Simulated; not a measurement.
# Mn2C2O6, PBE: a self-consistent calculation at fixed positions

Program: an electronic-structure code (development build), plane waves with its own PAW datasets. The cell is a slab in vacuum. It was generated, and needn't be a real material.

## Input

Lengths are in Å, energies in eV and positions fractional. Keys for the starting density, mixing and convergence are left out.

```yaml
crystal:
  lattice:
    - [4.7275, 0.0, 0.0]
    - [2.562328, 5.334426, 0.0]
    - [0.0, 0.0, 11.909477]
  atoms:
    - { symbol: Mn, position: [0.623096, 0.818315, 0.287519] }
    - { symbol: Mn, position: [0.344479, 0.426331, 0.126811] }
    - { symbol: C, position: [0.70261, 0.731028, 0.042295] }
    - { symbol: C, position: [0.014664, 0.120945, 0.209457] }
    - { symbol: O, position: [0.604728, 0.658177, 0.130454] }
    - { symbol: O, position: [0.957317, 0.734614, 0.037083] }
    - { symbol: O, position: [0.151486, 0.574668, 0.293336] }
    - { symbol: O, position: [0.121401, 0.163209, 0.120577] }
    - { symbol: O, position: [0.712871, 0.130647, 0.215544] }
    - { symbol: O, position: [0.151549, 0.056608, 0.291755] }
kpoints:
  mp_grid: { grid: [4, 4, 1], shift: [0.5, 0.0, 0.0] }
magnetization:
  spin_polarized: false
scf:
  occupations: { method: fermi_dirac }
  lower_state_search: "off"
hamiltonian:
  pseudopotentials: { kind: paw }
  xc: pbe
basis:
  ecutwfc: 420
```

## Result

- Free energy: -11691.5058 eV per cell, -1169.1506 eV per atom (its zero depends on the PAW datasets)
- Energy extrapolated to zero smearing: -11691.2273 eV per cell
- Valence electrons: 74
- k-points at the start of the run: 8
- Spin: not polarised

Electrons near each atom are the smooth valence density's integral over a sphere (radii in Å: Mn 1.40, C 1.06, O 0.95). The spheres may overlap, only waves up to 11 Å⁻¹ are summed, and the values aren't ionic charges.

| Atom | Electrons |
|---|---|
| Mn 1 | 13.96 |
| Mn 2 | 13.99 |
| C 3 | 5.26 |
| C 4 | 6.40 |
| O 5 | 5.87 |
| O 6 | 5.94 |
| O 7 | 5.34 |
| O 8 | 5.96 |
| O 9 | 5.76 |
| O 10 | 6.16 |

Long-wave Fourier components of the smooth valence density, as the integral over the cell of the density times exp(-iG·r), in electrons:

| h k l | d, Å | Re | Im |
|---|---|---|---|
| 0 0 1 | 11.909 | 23.6 | -56.0 |
| 0 0 2 | 5.955 | -22.0 | -20.7 |
| 0 1 0 | 5.334 | -0.96 | 8.86 |
| 0 1 1 | 4.868 | -4.56 | -2.61 |
| 0 1 -1 | 4.868 | -12.3 | 2.29 |
| 1 1 0 | 4.380 | -10.4 | 3.50 |
| 1 0 0 | 4.261 | -3.77 | -1.84 |
| 1 1 1 | 4.111 | -0.35 | 12.6 |
| 1 1 -1 | 4.111 | -1.14 | -0.98 |
| 1 0 1 | 4.012 | -1.61 | 3.09 |
| 1 0 -1 | 4.012 | 1.81 | -7.37 |
| 0 1 2 | 3.973 | -18.8 | 12.3 |
| 0 1 -2 | 3.973 | -0.05 | -9.49 |
| 0 0 3 | 3.970 | 0.02 | 1.86 |

This state isn't known to be the ground state. Spin polarisation was switched off, and a magnetic state may lie much lower.
